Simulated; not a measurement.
# F4Te4Pd6, revPBE: a self-consistent calculation at fixed positions

Program: an electronic-structure code (development build), plane waves with its own PAW datasets. The cell is a known structure type with other elements put in, at an estimated volume. It was generated, and needn't be a real material.

## Input

Lengths are in Å, energies in eV and positions fractional. Keys for the starting density, mixing and convergence are left out.

```yaml
crystal:
  lattice:
    - [7.797531, 0.0, 0.0]
    - [0.0, 5.38464, 0.0]
    - [0.0, 0.0, 5.728497]
  atoms:
    - { symbol: F, position: [0.25, 0.75, 0.8069] }
    - { symbol: F, position: [0.75, 0.25, 0.1931] }
    - { symbol: F, position: [0.25, 0.25, 0.2571] }
    - { symbol: F, position: [0.75, 0.75, 0.7429] }
    - { symbol: Te, position: [0.9558, 0.25, 0.6656] }
    - { symbol: Te, position: [0.5442, 0.25, 0.6656] }
    - { symbol: Te, position: [0.4558, 0.75, 0.3344] }
    - { symbol: Te, position: [0.0442, 0.75, 0.3344] }
    - { symbol: Pd, position: [0.25, 0.25, 0.7826] }
    - { symbol: Pd, position: [0.75, 0.75, 0.2174] }
    - { symbol: Pd, position: [0.0, 0.0, 0.0] }
    - { symbol: Pd, position: [0.5, 0.5, 0.0] }
    - { symbol: Pd, position: [0.5, 0.0, 0.0] }
    - { symbol: Pd, position: [0.0, 0.5, 0.0] }
kpoints:
  mp_grid: { grid: [3, 4, 3], shift: [0.0, 0.0, 0.5] }
magnetization:
  spin_polarized: false
scf:
  occupations: { method: fermi_dirac, width: 0.0218 }
  lower_state_search: "off"
hamiltonian:
  pseudopotentials: { kind: paw }
  xc: revpbe
basis:
  ecutwfc: 420
```

## Result

- Free energy: -73042.9272 eV per cell, -5217.3519 eV per atom (its zero depends on the PAW datasets)
- Energy extrapolated to zero smearing: -73042.9190 eV per cell
- Valence electrons: 200
- k-points at the start of the run: 12
- Spin: not polarised

Electrons near each atom are the smooth valence density's integral over a sphere (radii in Å: F 0.96, Te 1.40, Pd 1.40). The spheres may overlap, only waves up to 11 Å⁻¹ are summed, and the values aren't ionic charges.

| Atom | Electrons |
|---|---|
| F 1 | 6.58 |
| F 2 | 6.58 |
| F 3 | 6.58 |
| F 4 | 6.58 |
| Te 5 | 14.42 |
| Te 6 | 14.42 |
| Te 7 | 14.42 |
| Te 8 | 14.42 |
| Pd 9 | 17.59 |
| Pd 10 | 17.59 |
| Pd 11 | 17.61 |
| Pd 12 | 17.61 |
| Pd 13 | 17.61 |
| Pd 14 | 17.61 |

Long-wave Fourier components of the smooth valence density, as its integral over the cell times exp(-iG·r), in electrons:

| h k l | d, Å | Re | Im |
|---|---|---|---|
| 0 0 1 | 5.729 | 46.5 | 0.00 |
| 1 0 1 | 4.617 | 16.4 | 0.00 |
| 1 0 -1 | 4.617 | -16.4 | 0.00 |
| 1 1 0 | 4.431 | -15.9 | 0.00 |
| 1 -1 0 | 4.431 | 15.9 | 0.00 |
| 0 1 1 | 3.923 | 42.3 | 0.00 |
| 0 1 -1 | 3.923 | -42.3 | 0.00 |
| 2 0 0 | 3.899 | 41.3 | 0.00 |
| 1 1 1 | 3.505 | -6.47 | 0.00 |
| 1 1 -1 | 3.505 | -6.47 | 0.00 |
| 1 -1 1 | 3.505 | 6.47 | 0.00 |
| 1 -1 -1 | 3.505 | 6.47 | 0.00 |
| 2 0 1 | 3.223 | 23.8 | 0.00 |
| 2 0 -1 | 3.223 | 23.8 | 0.00 |

This state isn't known to be the ground state.
